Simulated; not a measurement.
# W4O6, PBE: a self-consistent calculation at fixed positions

Program: an electronic-structure code (development build), plane waves with its own PAW datasets. The cell is a known structure type with other elements put in, at an estimated volume. It was generated, and needn't be a real material.

## Input

Lengths are in Å, energies in eV and positions fractional. Keys for the starting density, mixing and convergence are left out.

```yaml
crystal:
  lattice:
    - [2.384049, 4.129283, 0.0]
    - [-2.384049, 4.129283, 0.0]
    - [0.0, -2.752852, 4.337764]
  atoms:
    - { symbol: W, position: [0.35219, 0.35219, 0.05657] }
    - { symbol: W, position: [0.14781, 0.14781, 0.44343] }
    - { symbol: W, position: [0.64781, 0.64781, 0.94343] }
    - { symbol: W, position: [0.85219, 0.85219, 0.55657] }
    - { symbol: O, position: [0.94369, 0.55631, 0.75] }
    - { symbol: O, position: [0.25, 0.94369, 0.75] }
    - { symbol: O, position: [0.55631, 0.25, 0.75] }
    - { symbol: O, position: [0.05631, 0.44369, 0.25] }
    - { symbol: O, position: [0.75, 0.05631, 0.25] }
    - { symbol: O, position: [0.44369, 0.75, 0.25] }
kpoints:
  mp_grid: { grid: [5, 5, 4], shift: [0.5, 0.5, 0.0] }
magnetization:
  spin_polarized: false
scf:
  occupations: { method: fermi_dirac }
  lower_state_search: "off"
hamiltonian:
  pseudopotentials: { kind: paw }
  xc: pbe
basis:
  ecutwfc: 420
```

## Result

- Free energy: -44927.7710 eV per cell, -4492.7771 eV per atom (its zero depends on the PAW datasets)
- Energy extrapolated to zero smearing: -44927.6776 eV per cell
- Valence electrons: 92
- k-points at the start of the run: 33
- Spin: not polarised

Electrons near each atom are the smooth valence density's integral over a sphere (radii in Å: W 1.40, O 0.95). The spheres may overlap, only waves up to 11 Å⁻¹ are summed, and the values aren't ionic charges.

| Atom | Electrons |
|---|---|
| W 1 | 14.40 |
| W 2 | 14.40 |
| W 3 | 14.40 |
| W 4 | 14.40 |
| O 5 | 6.19 |
| O 6 | 6.19 |
| O 7 | 6.19 |
| O 8 | 6.19 |
| O 9 | 6.19 |
| O 10 | 6.19 |

Long-wave Fourier components of the smooth valence density, as its integral over the cell times exp(-iG·r), in electrons:

| h k l | d, Å | Re | Im |
|---|---|---|---|
| 1 0 -1 | 3.486 | -12.7 | 0.00 |
| 1 1 0 | 3.486 | -12.7 | 0.00 |
| 0 1 -1 | 3.486 | -12.7 | 0.00 |
| 0 1 1 | 2.555 | -18.0 | 0.00 |
| 1 0 1 | 2.555 | -18.0 | 0.00 |
| 1 1 -2 | 2.555 | -18.0 | 0.00 |
| 1 -1 0 | 2.384 | 11.1 | 0.00 |
| 2 1 -1 | 2.384 | 11.1 | 0.00 |
| 1 2 -1 | 2.384 | 11.1 | 0.00 |
| 0 0 2 | 2.169 | -6.13 | 0.00 |
| 1 -1 1 | 2.089 | 16.3 | 0.00 |
| 1 -1 -1 | 2.089 | -16.3 | 0.00 |
| 2 1 0 | 2.089 | -16.3 | 0.00 |
| 1 2 0 | 2.089 | 16.3 | 0.00 |

This state isn't known to be the ground state.
